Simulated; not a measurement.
# Cl8Sn4, PBEsol with spin-orbit coupling: a self-consistent calculation at fixed positions

Program: an electronic-structure code (development build), plane waves with its own PAW datasets. The cell is strained, with displaced atoms. It was generated, and needn't be a real material.

## Input

Lengths are in Å, energies in eV and positions fractional. Keys for the starting density, mixing and convergence are left out.

```yaml
crystal:
  lattice:
    - [7.992469, 0.074394, 0.106411]
    - [0.087892, 9.203939, 0.093546]
    - [0.06049, 0.04501, 4.41864]
  atoms:
    - { symbol: Cl, position: [0.021781, 0.842222, 0.261239] }
    - { symbol: Cl, position: [0.972776, 0.153518, 0.753578] }
    - { symbol: Cl, position: [0.514651, 0.653507, 0.24688] }
    - { symbol: Cl, position: [0.477073, 0.343562, 0.752836] }
    - { symbol: Cl, position: [0.642404, 0.076774, 0.249851] }
    - { symbol: Cl, position: [0.354209, 0.920743, 0.761862] }
    - { symbol: Cl, position: [0.141052, 0.426494, 0.255863] }
    - { symbol: Cl, position: [0.858511, 0.567628, 0.756311] }
    - { symbol: Sn, position: [0.22785, 0.073271, 0.249864] }
    - { symbol: Sn, position: [0.777425, 0.929854, 0.755607] }
    - { symbol: Sn, position: [0.721714, 0.431836, 0.271329] }
    - { symbol: Sn, position: [0.266869, 0.574247, 0.752047] }
kpoints:
  mp_grid: { grid: [3, 2, 4], shift: [0.0, 0.0, 0.5] }
magnetization:
  noncollinear: true
  spin_orbit: true
scf:
  occupations: { method: fermi_dirac }
hamiltonian:
  pseudopotentials: { kind: paw_fr }
  xc: pbesol
basis:
  ecutwfc: 420
```

## Result

- Free energy: -32305.6469 eV per cell, -2692.1372 eV per atom (its zero depends on the PAW datasets)
- Energy extrapolated to zero smearing: -32305.6469 eV per cell
- Valence electrons: 112
- k-points at the start of the run: 12
- Spin: spinor wavefunctions, with every site's spin moment under 0.01 μB

Electrons near each atom are the smooth valence density's integral over a sphere (radii in Å: Cl 1.28, Sn 1.40). The spheres may overlap, only waves up to 11 Å⁻¹ are summed, and the values aren't ionic charges.

| Atom | Electrons |
|---|---|
| Cl 1 | 6.15 |
| Cl 2 | 6.16 |
| Cl 3 | 6.16 |
| Cl 4 | 6.15 |
| Cl 5 | 6.16 |
| Cl 6 | 6.15 |
| Cl 7 | 6.16 |
| Cl 8 | 6.16 |
| Sn 9 | 11.89 |
| Sn 10 | 11.92 |
| Sn 11 | 11.93 |
| Sn 12 | 11.90 |

Long-wave Fourier components of the smooth valence density, as the integral over the cell of the density times exp(-iG·r), in electrons:

| h k l | d, Å | Re | Im |
|---|---|---|---|
| 0 1 0 | 9.201 | -0.36 | 0.12 |
| 1 0 0 | 7.989 | 0.46 | -0.36 |
| 1 1 0 | 6.088 | 6.97 | 0.61 |
| 1 -1 0 | 5.978 | 5.43 | -0.31 |
| 0 2 0 | 4.601 | 30.9 | -0.55 |
| 0 0 1 | 4.417 | -0.53 | 0.08 |
| 1 2 0 | 4.019 | -15.5 | 1.06 |
| 0 1 1 | 4.013 | -8.47 | 0.95 |
| 2 0 0 | 3.995 | -23.4 | 0.00 |
| 1 -2 0 | 3.955 | 16.6 | 1.21 |
| 0 1 -1 | 3.951 | 11.4 | 0.47 |
| 1 0 1 | 3.910 | -0.60 | 0.08 |
| 1 0 -1 | 3.822 | -0.05 | -2.04 |
| 2 1 0 | 3.689 | -8.71 | 1.43 |

This state isn't known to be the ground state.
